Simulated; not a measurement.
# Hf4Si4Pt4, PBE: a self-consistent calculation at fixed positions

Program: an electronic-structure code (development build), plane waves with its own PAW datasets. The cell is a known structure type with other elements put in, then strained and with its atoms displaced. It was generated, and needn't be a real material.

## Input

Lengths are in Å, energies in eV and positions fractional. Keys for the starting density, mixing and convergence are left out.

```yaml
crystal:
  lattice:
    - [6.595341, -0.041419, -0.000858]
    - [-0.024423, 3.882069, 0.001776]
    - [-0.000988, 0.003468, 7.664669]
  atoms:
    - { symbol: Hf, position: [0.028592, 0.246478, 0.179695] }
    - { symbol: Hf, position: [0.474427, 0.776925, 0.685624] }
    - { symbol: Hf, position: [0.524759, 0.22956, 0.322318] }
    - { symbol: Hf, position: [0.972303, 0.72676, 0.814675] }
    - { symbol: Si, position: [0.768298, 0.248632, 0.627854] }
    - { symbol: Si, position: [0.730407, 0.745422, 0.134753] }
    - { symbol: Si, position: [0.268215, 0.241962, 0.872868] }
    - { symbol: Si, position: [0.234117, 0.746693, 0.362446] }
    - { symbol: Pt, position: [0.138635, 0.25565, 0.552569] }
    - { symbol: Pt, position: [0.355771, 0.747878, 0.058408] }
    - { symbol: Pt, position: [0.645586, 0.24021, 0.929434] }
    - { symbol: Pt, position: [0.853772, 0.757031, 0.443124] }
kpoints:
  mp_grid: { grid: [3, 5, 3], shift: [0.5, 0.5, 0.5] }
magnetization:
  spin_polarized: false
scf:
  occupations: { method: fermi_dirac }
  lower_state_search: "off"
hamiltonian:
  pseudopotentials: { kind: paw }
  xc: pbe
basis:
  ecutwfc: 420
```

## Result

- Free energy: -115533.3382 eV per cell, -9627.7782 eV per atom (its zero depends on the PAW datasets)
- Energy extrapolated to zero smearing: -115533.3043 eV per cell
- Valence electrons: 192
- k-points at the start of the run: 23
- Spin: not polarised

Electrons near each atom are the smooth valence density's integral over a sphere (radii in Å: Hf 1.40, Si 1.40, Pt 1.40). The spheres may overlap, only waves up to 11 Å⁻¹ are summed, and the values aren't ionic charges.

| Atom | Electrons |
|---|---|
| Hf 1 | 23.99 |
| Hf 2 | 24.00 |
| Hf 3 | 24.00 |
| Hf 4 | 23.98 |
| Si 5 | 3.98 |
| Si 6 | 3.79 |
| Si 7 | 3.87 |
| Si 8 | 3.88 |
| Pt 9 | 17.22 |
| Pt 10 | 17.26 |
| Pt 11 | 17.24 |
| Pt 12 | 17.26 |

Long-wave Fourier components of the smooth valence density, as the integral over the cell of the density times exp(-iG·r), in electrons:

| h k l | d, Å | Re | Im |
|---|---|---|---|
| 0 0 1 | 7.665 | -0.95 | 1.35 |
| 1 0 0 | 6.595 | 0.17 | 0.31 |
| 1 0 -1 | 5.000 | 3.36 | -0.38 |
| 1 0 1 | 4.998 | -1.10 | -1.79 |
| 0 1 0 | 3.882 | 4.27 | -0.33 |
| 0 0 2 | 3.832 | -14.8 | 2.29 |
| 0 1 1 | 3.464 | -48.7 | -1.26 |
| 0 1 -1 | 3.462 | 43.1 | 2.73 |
| 1 -1 0 | 3.364 | -7.59 | 1.34 |
| 1 1 0 | 3.327 | -8.52 | 0.08 |
| 1 0 -2 | 3.314 | 30.1 | 1.93 |
| 1 0 2 | 3.313 | -27.6 | -3.58 |
| 2 0 0 | 3.297 | 53.2 | -0.21 |
| 1 -1 -1 | 3.081 | -25.3 | 5.91 |

This state isn't known to be the ground state.
